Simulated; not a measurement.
# PdI, BLYP: a self-consistent calculation at fixed positions

Program: an electronic-structure code (development build), plane waves with its own PAW datasets. The cell is a known structure type with other elements put in, at an estimated volume. It was generated, and needn't be a real material.

## Input

Lengths are in Å, energies in eV and positions fractional. Keys for the starting density, mixing and convergence are left out.

```yaml
crystal:
  lattice:
    - [0.0, 4.18125543, 0.0]
    - [4.18125543, 0.0, 0.0]
    - [2.09062821, 2.09062821, -3.39013171]
  atoms:
    - { symbol: Pd, position: [0.0, 0.0, 0.0] }
    - { symbol: I, position: [0.5, 0.5, 0.0] }
kpoints:
  mp_grid: { grid: [5, 5, 5], shift: [0.0, 0.0, 0.0] }
magnetization:
  spin_polarized: false
scf:
  occupations: { method: fermi_dirac }
  lower_state_search: "off"
hamiltonian:
  pseudopotentials: { kind: paw }
  xc: blyp
basis:
  ecutwfc: 420
```

## Result

- Free energy: -14518.2035 eV per cell, -7259.1018 eV per atom (its zero depends on the PAW datasets)
- Energy extrapolated to zero smearing: -14518.1757 eV per cell
- Valence electrons: 35
- k-points at the start of the run: 18
- Spin: not polarised

Electrons near each atom are the smooth valence density's integral over a sphere (radii in Å: Pd 1.40, I 1.40). The spheres may overlap, only waves up to 11 Å⁻¹ are summed, and the values aren't ionic charges.

| Atom | Electrons |
|---|---|
| Pd 1 | 16.99 |
| I 2 | 15.02 |

Long-wave Fourier components of the smooth valence density, as its integral over the cell times exp(-iG·r), in electrons:

| h k l | d, Å | Re | Im |
|---|---|---|---|
| 0 1 0 | 3.559 | 1.61 | 0.00 |
| 0 1 1 | 3.559 | 1.61 | 0.00 |
| 1 0 0 | 3.559 | 1.61 | 0.00 |
| 1 0 1 | 3.559 | 1.61 | 0.00 |
| 0 0 1 | 3.390 | 23.8 | 0.00 |
| 1 1 1 | 2.957 | 21.5 | 0.00 |
| 1 -1 0 | 2.957 | 21.5 | 0.00 |
| 1 1 2 | 2.228 | 16.1 | 0.00 |
| 1 -1 1 | 2.228 | 16.1 | 0.00 |
| 1 -1 -1 | 2.228 | 16.1 | 0.00 |
| 1 1 0 | 2.228 | 16.1 | 0.00 |
| 0 2 1 | 2.091 | 14.8 | 0.00 |
| 2 0 1 | 2.091 | 14.8 | 0.00 |
| 0 1 2 | 1.988 | 0.99 | 0.00 |

This state isn't known to be the ground state.
